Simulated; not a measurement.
# Li2Be2B2O6Zn2Te2, a composed functional: a self-consistent calculation at fixed positions

Program: an electronic-structure code (development build), plane waves with its own PAW datasets. The cell is a stack of two films. It was generated, and needn't be a real material.

## Input

Lengths are in Å, energies in eV and positions fractional. Keys for the starting density, mixing and convergence are left out.

```yaml
crystal:
  lattice:
    - [7.681823, 0.146478, 0.048404]
    - [0.002952, 4.399297, -0.021683]
    - [0.048843, -0.034046, 7.346046]
  atoms:
    - { symbol: Li, position: [0.90149, 0.150829, 0.318929] }
    - { symbol: Li, position: [0.521927, 0.485954, 0.394478] }
    - { symbol: Be, position: [0.246785, 0.144639, 0.125534] }
    - { symbol: Be, position: [0.545987, 0.989452, 0.14072] }
    - { symbol: B, position: [0.092649, 0.640018, 0.219926] }
    - { symbol: B, position: [0.703956, 0.496167, 0.04507] }
    - { symbol: O, position: [0.074816, 0.921764, 0.170378] }
    - { symbol: O, position: [0.724412, 0.21111, 0.095453] }
    - { symbol: O, position: [0.185256, 0.460028, 0.100743] }
    - { symbol: O, position: [0.613311, 0.671879, 0.161773] }
    - { symbol: O, position: [0.410759, 0.10423, 0.314577] }
    - { symbol: O, position: [0.0164, 0.534139, 0.396125] }
    - { symbol: Zn, position: [0.334064, 0.166194, 0.557175] }
    - { symbol: Zn, position: [0.834132, 0.166229, 0.876982] }
    - { symbol: Te, position: [0.720688, 0.163716, 0.560221] }
    - { symbol: Te, position: [0.22124, 0.164469, 0.878363] }
kpoints:
  mp_grid: { grid: [3, 4, 3], shift: [0.0, 0.0, 0.5] }
magnetization:
  spin_polarized: false
scf:
  occupations: { method: fermi_dirac, width: 0.1004 }
  lower_state_search: "off"
hamiltonian:
  pseudopotentials: { kind: paw }
  xc: { exchange: { rpw86: 0.85, pbe: 0.15 }, correlation: pbe }
basis:
  ecutwfc: 420
```

## Result

- Free energy: -25087.5942 eV per cell, -1567.9746 eV per atom (its zero depends on the PAW datasets)
- Energy extrapolated to zero smearing: -25087.5079 eV per cell
- Valence electrons: 108
- k-points at the start of the run: 19
- Spin: not polarised

Electrons near each atom are the smooth valence density's integral over a sphere (radii in Å: Li 1.40, Be 1.31, B 1.15, O 0.95, Zn 1.40, Te 1.40). The spheres may overlap, only waves up to 11 Å⁻¹ are summed, and the values aren't ionic charges.

| Atom | Electrons |
|---|---|
| Li 1 | 3.52 |
| Li 2 | 3.22 |
| Be 3 | 4.75 |
| Be 4 | 3.71 |
| B 5 | 5.32 |
| B 6 | 4.82 |
| O 7 | 5.99 |
| O 8 | 6.01 |
| O 9 | 6.04 |
| O 10 | 5.99 |
| O 11 | 5.72 |
| O 12 | 5.65 |
| Zn 13 | 11.36 |
| Zn 14 | 11.66 |
| Te 15 | 14.22 |
| Te 16 | 14.40 |

Long-wave Fourier components of the smooth valence density, as its integral over the cell times exp(-iG·r), in electrons:

| h k l | d, Å | Re | Im |
|---|---|---|---|
| 1 0 0 | 7.681 | 2.60 | -0.21 |
| 0 0 1 | 7.345 | 4.45 | -7.93 |
| 1 0 1 | 5.344 | 10.4 | -2.86 |
| 1 0 -1 | 5.274 | 12.2 | -4.50 |
| 0 1 0 | 4.398 | 17.3 | -40.5 |
| 1 1 0 | 3.850 | -1.53 | 2.23 |
| 2 0 0 | 3.841 | -25.8 | -4.12 |
| 0 1 -1 | 3.790 | -19.8 | -7.90 |
| 1 -1 0 | 3.785 | -4.07 | -3.14 |
| 0 1 1 | 3.757 | 16.1 | 14.4 |
| 0 0 2 | 3.673 | 10.5 | -2.45 |
| 2 0 1 | 3.422 | -21.3 | -32.1 |
| 1 1 -1 | 3.413 | 4.72 | -13.4 |
| 1 1 1 | 3.407 | 10.9 | -10.1 |

This state isn't known to be the ground state.
